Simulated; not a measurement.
# Sn2Rb4Au7LaO6N3, r2SCAN: a self-consistent calculation at fixed positions

Program: an electronic-structure code (development build), plane waves with its own PAW datasets. The cell is a stack of two films. It was generated, and needn't be a real material.

## Input

Lengths are in Å, energies in eV and positions fractional. Keys for the starting density, mixing and convergence are left out.

```yaml
crystal:
  lattice:
    - [6.507237, 0.042846, 0.093879]
    - [-3.070218, -5.908274, -0.152963]
    - [0.20373, 0.268151, 14.612488]
  atoms:
    - { symbol: Sn, position: [0.887114, 0.714406, 0.3591] }
    - { symbol: Sn, position: [0.890964, 0.719167, 0.57367] }
    - { symbol: Rb, position: [0.559369, 0.048607, 0.417651] }
    - { symbol: Rb, position: [0.224381, 0.379484, 0.510229] }
    - { symbol: Au, position: [0.219757, 0.377888, 0.103468] }
    - { symbol: Au, position: [0.694166, 0.910584, 0.659174] }
    - { symbol: Au, position: [0.282479, 0.909544, 0.659524] }
    - { symbol: Au, position: [0.691091, 0.321214, 0.660621] }
    - { symbol: Au, position: [0.078557, 0.516595, 0.272236] }
    - { symbol: Au, position: [0.080004, 0.105382, 0.270937] }
    - { symbol: Au, position: [0.485499, 0.515228, 0.271774] }
    - { symbol: Rb, position: [0.556151, 0.047713, 0.142762] }
    - { symbol: Rb, position: [0.887003, 0.71271, 0.061756] }
    - { symbol: La, position: [0.655945, 0.989763, 0.879566] }
    - { symbol: O, position: [0.039357, 0.96536, 0.85134] }
    - { symbol: O, position: [0.326414, 0.662388, 0.951946] }
    - { symbol: O, position: [0.630473, 0.369559, 0.852896] }
    - { symbol: O, position: [0.296309, 0.893852, 0.779215] }
    - { symbol: O, position: [0.999108, 0.329929, 0.963412] }
    - { symbol: O, position: [0.556042, 0.634903, 0.777768] }
    - { symbol: "N", position: [0.101784, 0.894637, 0.783906] }
    - { symbol: "N", position: [0.155418, 0.489771, 0.917977] }
    - { symbol: "N", position: [0.561341, 0.436157, 0.785283] }
kpoints:
  mp_grid: { grid: [3, 3, 2], shift: [0.5, 0.0, 0.5] }
magnetization:
  spin_polarized: false
scf:
  occupations: { method: fermi_dirac }
  lower_state_search: "off"
hamiltonian:
  pseudopotentials: { kind: paw }
  xc: r2scan
basis:
  ecutwfc: 500
```

## Result

- Free energy: -128153.8952 eV per cell, -5571.9085 eV per atom (its zero depends on the PAW datasets)
- Energy extrapolated to zero smearing: -128153.7693 eV per cell
- Valence electrons: 259
- k-points at the start of the run: 9
- Spin: not polarised

Electrons near each atom are the smooth valence density's integral over a sphere (radii in Å: Sn 1.40, Rb 1.40, Au 1.40, La 1.40, O 0.95, N 1.02). The spheres may overlap, only waves up to 11 Å⁻¹ are summed, and the values aren't ionic charges.

| Atom | Electrons |
|---|---|
| Sn 1 | 12.37 |
| Sn 2 | 12.39 |
| Rb 3 | 7.45 |
| Rb 4 | 7.44 |
| Au 5 | 17.76 |
| Au 6 | 17.97 |
| Au 7 | 18.55 |
| Au 8 | 17.87 |
| Au 9 | 17.96 |
| Au 10 | 17.86 |
| Au 11 | 17.88 |
| Rb 12 | 7.45 |
| Rb 13 | 7.44 |
| La 14 | 8.08 |
| O 15 | 6.07 |
| O 16 | 5.97 |
| O 17 | 5.92 |
| O 18 | 6.21 |
| O 19 | 5.94 |
| O 20 | 5.81 |
| N 21 | 6.22 |
| N 22 | 5.92 |
| N 23 | 5.65 |

Long-wave Fourier components of the smooth valence density, as its integral over the cell times exp(-iG·r), in electrons:

| h k l | d, Å | Re | Im |
|---|---|---|---|
| 0 0 1 | 14.601 | -11.8 | 5.81 |
| 0 0 2 | 7.300 | -57.4 | -17.7 |
| 0 1 0 | 5.885 | -9.93 | 11.1 |
| 1 0 0 | 5.754 | 7.69 | -4.81 |
| 1 -1 0 | 5.632 | 8.86 | 2.04 |
| 0 1 -1 | 5.529 | 3.51 | -56.1 |
| 0 1 1 | 5.390 | -33.2 | 23.4 |
| 1 0 1 | 5.368 | -28.3 | -52.1 |
| 1 0 -1 | 5.339 | 31.9 | 8.16 |
| 1 -1 1 | 5.332 | 27.0 | -1.29 |
| 1 -1 -1 | 5.181 | -24.2 | 57.0 |
| 0 0 3 | 4.867 | 40.0 | 32.1 |
| 0 1 -2 | 4.666 | 1.14 | 8.83 |
| 1 -1 2 | 4.555 | -12.4 | 21.4 |

This state isn't known to be the ground state.
